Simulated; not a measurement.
# Be8S7N, PBE: a self-consistent calculation at fixed positions

Program: an electronic-structure code (development build), plane waves with its own PAW datasets. The cell is a crystal's, with a point defect. It was generated, and needn't be a real material.

## Input

Lengths are in Å, energies in eV and positions fractional. Keys for the starting density, mixing and convergence are left out.

```yaml
crystal:
  lattice:
    - [0.0, 4.87304841, 4.87304841]
    - [4.87304841, 0.0, 4.87304841]
    - [4.87304841, 4.87304841, 0.0]
  atoms:
    - { symbol: Be, position: [0.0, 0.0, 0.0] }
    - { symbol: Be, position: [0.0, 0.0, 0.5] }
    - { symbol: Be, position: [0.0, 0.5, 0.0] }
    - { symbol: Be, position: [0.0, 0.5, 0.5] }
    - { symbol: Be, position: [0.5, 0.0, 0.0] }
    - { symbol: Be, position: [0.5, 0.0, 0.5] }
    - { symbol: Be, position: [0.5, 0.5, 0.0] }
    - { symbol: Be, position: [0.5, 0.5, 0.5] }
    - { symbol: S, position: [0.125, 0.125, 0.125] }
    - { symbol: S, position: [0.125, 0.125, 0.625] }
    - { symbol: S, position: [0.125, 0.625, 0.125] }
    - { symbol: S, position: [0.125, 0.625, 0.625] }
    - { symbol: S, position: [0.625, 0.125, 0.125] }
    - { symbol: S, position: [0.625, 0.125, 0.625] }
    - { symbol: S, position: [0.625, 0.625, 0.125] }
    - { symbol: "N", position: [0.625, 0.625, 0.625], spin: 1.0 }
kpoints:
  mp_grid: { grid: [3, 3, 3], shift: [0.0, 0.0, 0.0] }
magnetization:
  spin_polarized: true
scf:
  occupations: { method: fermi_dirac }
hamiltonian:
  pseudopotentials: { kind: paw }
  xc: pbe
basis:
  ecutwfc: 420
```

## Result

- Free energy: -7453.2882 eV per cell, -465.8305 eV per atom (its zero depends on the PAW datasets)
- Energy extrapolated to zero smearing: -7453.2374 eV per cell
- Valence electrons: 63
- k-points at the start of the run: 4
- Spin: collinear
- Total spin moment of the cell: about 0.9 μB

Electrons near each atom are the smooth valence density's integral over a sphere (radii in Å: Be 1.31, S 1.32, N 1.02). The spheres may overlap, only waves up to 11 Å⁻¹ are summed, and the values aren't ionic charges. The spin moments are the program's own, from other spheres that don't overlap.

| Atom | Electrons | Spin moment, μB |
|---|---|---|
| Be 1 | 2.37 | 0.00 |
| Be 2 | 2.37 | 0.00 |
| Be 3 | 2.37 | 0.00 |
| Be 4 | 2.15 | 0.01 |
| Be 5 | 2.37 | 0.00 |
| Be 6 | 2.15 | 0.01 |
| Be 7 | 2.15 | 0.01 |
| Be 8 | 2.15 | 0.01 |
| S 9 | 5.57 | 0.00 |
| S 10 | 5.56 | 0.02 |
| S 11 | 5.56 | 0.02 |
| S 12 | 5.56 | 0.02 |
| S 13 | 5.56 | 0.02 |
| S 14 | 5.56 | 0.02 |
| S 15 | 5.56 | 0.02 |
| N 16 | 4.50 | 0.56 |

Long-wave Fourier components of the smooth valence density, as its integral over the cell times exp(-iG·r), in electrons:

| h k l | d, Å | Re | Im |
|---|---|---|---|
| 0 0 1 | 5.627 | 0.17 | -0.14 |
| 0 1 0 | 5.627 | 0.17 | -0.14 |
| 1 0 0 | 5.627 | 0.17 | -0.14 |
| 1 1 1 | 5.627 | -0.17 | -0.14 |
| 0 1 -1 | 3.446 | 0.51 | 0.00 |
| 1 0 -1 | 3.446 | 0.51 | 0.00 |
| 1 1 2 | 3.446 | -0.51 | 0.00 |
| 1 -1 0 | 3.446 | 0.51 | 0.00 |
| 1 2 1 | 3.446 | -0.51 | 0.00 |
| 2 1 1 | 3.446 | -0.51 | 0.00 |
| 0 1 2 | 2.939 | 0.59 | 0.51 |
| 0 2 1 | 2.939 | 0.59 | 0.51 |
| 1 0 2 | 2.939 | 0.59 | 0.51 |
| 1 2 2 | 2.939 | 0.59 | -0.51 |

This state isn't known to be the ground state.
